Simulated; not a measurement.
# Se4VSc3, PBE: a self-consistent calculation at fixed positions

Program: an electronic-structure code (development build), plane waves with its own PAW datasets. The cell is a known structure type with other elements put in, at an estimated volume. It was generated, and needn't be a real material.

## Input

Lengths are in Å, energies in eV and positions fractional. Keys for the starting density, mixing and convergence are left out.

```yaml
crystal:
  lattice:
    - [-3.726244, 3.726244, 3.726244]
    - [3.726244, -3.726244, 3.726244]
    - [3.726244, 3.726244, -3.726244]
  atoms:
    - { symbol: Se, position: [0.334, 0.334, 0.334] }
    - { symbol: Se, position: [0.666, 0.0, 0.0] }
    - { symbol: Se, position: [0.0, 0.0, 0.666] }
    - { symbol: Se, position: [0.0, 0.666, 0.0] }
    - { symbol: V, position: [0.0, 0.0, 0.0] }
    - { symbol: Sc, position: [0.0, 0.5, 0.5] }
    - { symbol: Sc, position: [0.5, 0.0, 0.5] }
    - { symbol: Sc, position: [0.5, 0.5, 0.0] }
kpoints:
  mp_grid: { grid: [4, 4, 4], shift: [0.0, 0.0, 0.0] }
magnetization:
  spin_polarized: false
scf:
  occupations: { method: gaussian, width: 0.0404 }
  lower_state_search: "off"
hamiltonian:
  pseudopotentials: { kind: paw }
  xc: pbe
basis:
  ecutwfc: 420
```

## Result

- Free energy: -31200.3409 eV per cell, -3900.0426 eV per atom (its zero depends on the PAW datasets)
- Energy extrapolated to zero smearing: -31200.3351 eV per cell
- Valence electrons: 110
- k-points at the start of the run: 8
- Spin: not polarised

Electrons near each atom are the smooth valence density's integral over a sphere (radii in Å: Se 1.40, V 1.40, Sc 1.40). The spheres may overlap, only waves up to 11 Å⁻¹ are summed, and the values aren't ionic charges.

| Atom | Electrons |
|---|---|
| Se 1 | 15.18 |
| Se 2 | 15.18 |
| Se 3 | 15.18 |
| Se 4 | 15.18 |
| V 5 | 13.35 |
| Sc 6 | 9.27 |
| Sc 7 | 9.27 |
| Sc 8 | 9.27 |

Long-wave Fourier components of the smooth valence density, as its integral over the cell times exp(-iG·r), in electrons:

| h k l | d, Å | Re | Im |
|---|---|---|---|
| 1 0 0 | 5.270 | 16.1 | 0.00 |
| 0 0 1 | 5.270 | 16.1 | 0.00 |
| 0 1 0 | 5.270 | 16.1 | 0.00 |
| 0 1 -1 | 5.270 | 16.1 | 0.00 |
| 1 0 -1 | 5.270 | 16.1 | 0.00 |
| 1 -1 0 | 5.270 | 16.1 | 0.00 |
| 1 1 -1 | 3.726 | 6.82 | 0.00 |
| 1 -1 1 | 3.726 | 6.82 | 0.00 |
| 1 -1 -1 | 3.726 | 6.82 | 0.00 |
| 0 1 1 | 3.042 | -3.25 | 28.6 |
| 0 1 -2 | 3.042 | -3.25 | 28.6 |
| 0 2 -1 | 3.042 | -3.25 | -28.6 |
| 1 0 1 | 3.042 | -3.25 | 28.6 |
| 1 0 -2 | 3.042 | -3.25 | 28.6 |

This state isn't known to be the ground state.
